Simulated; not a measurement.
# Mn8Bi8, PBE: a self-consistent calculation at fixed positions

Program: an electronic-structure code (development build), plane waves with its own PAW datasets. The cell is strained, with displaced atoms. It was generated, and needn't be a real material.

## Input

Lengths are in Å, energies in eV and positions fractional. Keys for the starting density, mixing and convergence are left out.

```yaml
crystal:
  lattice:
    - [6.626424, 3.802124, -0.030324]
    - [-4.326762, 7.446885, -0.058338]
    - [4.39408, -0.009071, 6.102256]
  atoms:
    - { symbol: Mn, position: [0.98188, 0.033506, 0.038125] }
    - { symbol: Mn, position: [0.99947, 0.479152, 0.969819] }
    - { symbol: Mn, position: [0.462756, 0.221558, 0.084209] }
    - { symbol: Mn, position: [0.467203, 0.742018, 0.053241] }
    - { symbol: Mn, position: [0.290202, 0.374927, 0.437918] }
    - { symbol: Mn, position: [0.212348, 0.871148, 0.520986] }
    - { symbol: Mn, position: [0.742365, 0.17139, 0.4573] }
    - { symbol: Mn, position: [0.770567, 0.642888, 0.474722] }
    - { symbol: Bi, position: [0.045778, 0.254795, 0.269214] }
    - { symbol: Bi, position: [0.024252, 0.797103, 0.321114] }
    - { symbol: Bi, position: [0.542306, 0.044873, 0.294271] }
    - { symbol: Bi, position: [0.53889, 0.557177, 0.221627] }
    - { symbol: Bi, position: [0.493688, 0.433577, 0.702023] }
    - { symbol: Bi, position: [0.556283, 0.931309, 0.719384] }
    - { symbol: Bi, position: [0.04063, 0.14733, 0.679543] }
    - { symbol: Bi, position: [0.956997, 0.655627, 0.744777] }
kpoints:
  mp_grid: { grid: [3, 3, 3], shift: [0.5, 0.5, 0.5] }
magnetization:
  spin_polarized: false
scf:
  occupations: { method: fermi_dirac }
  lower_state_search: "off"
hamiltonian:
  pseudopotentials: { kind: paw }
  xc: pbe
basis:
  ecutwfc: 420
```

## Result

- Free energy: -130343.5431 eV per cell, -8146.4714 eV per atom (its zero depends on the PAW datasets)
- Energy extrapolated to zero smearing: -130342.8431 eV per cell
- Valence electrons: 240
- k-points at the start of the run: 14
- Spin: not polarised

Electrons near each atom are the smooth valence density's integral over a sphere (radii in Å: Mn 1.40, Bi 1.40). The spheres may overlap, only waves up to 11 Å⁻¹ are summed, and the values aren't ionic charges.

| Atom | Electrons |
|---|---|
| Mn 1 | 14.28 |
| Mn 2 | 14.01 |
| Mn 3 | 14.38 |
| Mn 4 | 14.21 |
| Mn 5 | 14.48 |
| Mn 6 | 14.56 |
| Mn 7 | 14.89 |
| Mn 8 | 14.50 |
| Bi 9 | 13.15 |
| Bi 10 | 13.01 |
| Bi 11 | 12.94 |
| Bi 12 | 12.91 |
| Bi 13 | 12.87 |
| Bi 14 | 12.84 |
| Bi 15 | 12.93 |
| Bi 16 | 12.82 |

Long-wave Fourier components of the smooth valence density, as the integral over the cell of the density times exp(-iG·r), in electrons:

| h k l | d, Å | Re | Im |
|---|---|---|---|
| 0 1 0 | 8.087 | 3.61 | -4.76 |
| 1 0 0 | 6.499 | 1.55 | 1.31 |
| 1 0 1 | 6.452 | -7.07 | 8.62 |
| 0 0 1 | 6.102 | -21.6 | -21.2 |
| 0 1 -1 | 5.955 | 5.50 | 4.55 |
| 1 -1 1 | 5.583 | 0.61 | 9.94 |
| 1 1 0 | 5.569 | -1.78 | 0.94 |
| 1 -1 0 | 4.679 | 11.7 | -1.42 |
| 1 1 1 | 4.635 | -2.21 | -18.9 |
| 0 1 1 | 4.222 | -15.0 | -5.08 |
| 0 2 -1 | 4.078 | 21.3 | -29.9 |
| 0 2 0 | 4.043 | -6.24 | -14.9 |
| 2 0 1 | 3.820 | 65.9 | 13.0 |
| 1 -2 1 | 3.760 | 53.8 | 19.6 |

This state isn't known to be the ground state. Spin polarisation was switched off, and a magnetic state may lie much lower.
